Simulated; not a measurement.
# In2Co3S2, PBE with spin-orbit coupling: a self-consistent calculation at fixed positions

Program: an electronic-structure code (development build), plane waves with its own PAW datasets. The cell matches entry 7221270 of the Crystallography Open Database, at 1.036 times its volume per atom.

## Input

Lengths are in Å, energies in eV and positions fractional. Keys for the starting density, mixing and convergence are left out.

```yaml
crystal:
  lattice:
    - [0.0, -3.073713, 4.414911]
    - [2.603518, -1.633818, -4.414911]
    - [2.954174, 1.633818, 4.414911]
  atoms:
    - { symbol: In, position: [0.0, 0.0, 0.0] }
    - { symbol: Co, position: [0.0, 0.5, 0.5] }
    - { symbol: Co, position: [0.5, 0.0, 0.5] }
    - { symbol: Co, position: [0.0, 0.0, 0.5] }
    - { symbol: S, position: [0.721, 0.279, 0.837] }
    - { symbol: S, position: [0.279, 0.721, 0.163] }
    - { symbol: In, position: [0.5, 0.5, 0.5] }
kpoints:
  mp_grid: { grid: [4, 4, 4], shift: [0.0, 0.0, 0.0] }
magnetization:
  noncollinear: true
  spin_orbit: true
scf:
  occupations: { method: fermi_dirac }
hamiltonian:
  pseudopotentials: { kind: paw_fr }
  xc: pbe
basis:
  ecutwfc: 420
```

## Result

- Free energy: -28385.1342 eV per cell, -4055.0192 eV per atom (its zero depends on the PAW datasets)
- Energy extrapolated to zero smearing: -28385.0344 eV per cell
- Valence electrons: 89
- k-points at the start of the run: 13
- Spin: spinor wavefunctions, with every site's spin moment under 0.01 μB

Electrons near each atom are the smooth valence density's integral over a sphere (radii in Å: In 1.40, Co 1.39, S 1.32). The spheres may overlap, only waves up to 11 Å⁻¹ are summed, and the values aren't ionic charges.

| Atom | Electrons |
|---|---|
| In 1 | 11.41 |
| Co 2 | 17.03 |
| Co 3 | 17.03 |
| Co 4 | 17.03 |
| S 5 | 5.51 |
| S 6 | 5.51 |
| In 7 | 11.54 |

Long-wave Fourier components of the smooth valence density, as its integral over the cell times exp(-iG·r), in electrons:

| h k l | d, Å | Re | Im |
|---|---|---|---|
| 0 0 1 | 4.609 | -40.1 | 0.00 |
| 1 -1 1 | 4.415 | 13.2 | 0.00 |
| 0 1 0 | 4.415 | 13.2 | 0.00 |
| 1 0 0 | 4.415 | 13.2 | 0.00 |
| 1 -1 0 | 3.863 | -2.62 | 0.00 |
| 0 1 -1 | 3.863 | -2.62 | 0.00 |
| 1 0 1 | 3.863 | -2.62 | 0.00 |
| 0 1 1 | 2.776 | 5.25 | 0.00 |
| 1 0 -1 | 2.776 | 5.25 | 0.00 |
| 1 -1 2 | 2.776 | 5.25 | 0.00 |
| 1 -2 1 | 2.690 | 5.85 | 0.00 |
| 2 -1 1 | 2.690 | 5.85 | 0.00 |
| 1 1 0 | 2.690 | 5.85 | 0.00 |
| 1 -1 -1 | 2.378 | 8.37 | 0.00 |

This state isn't known to be the ground state.
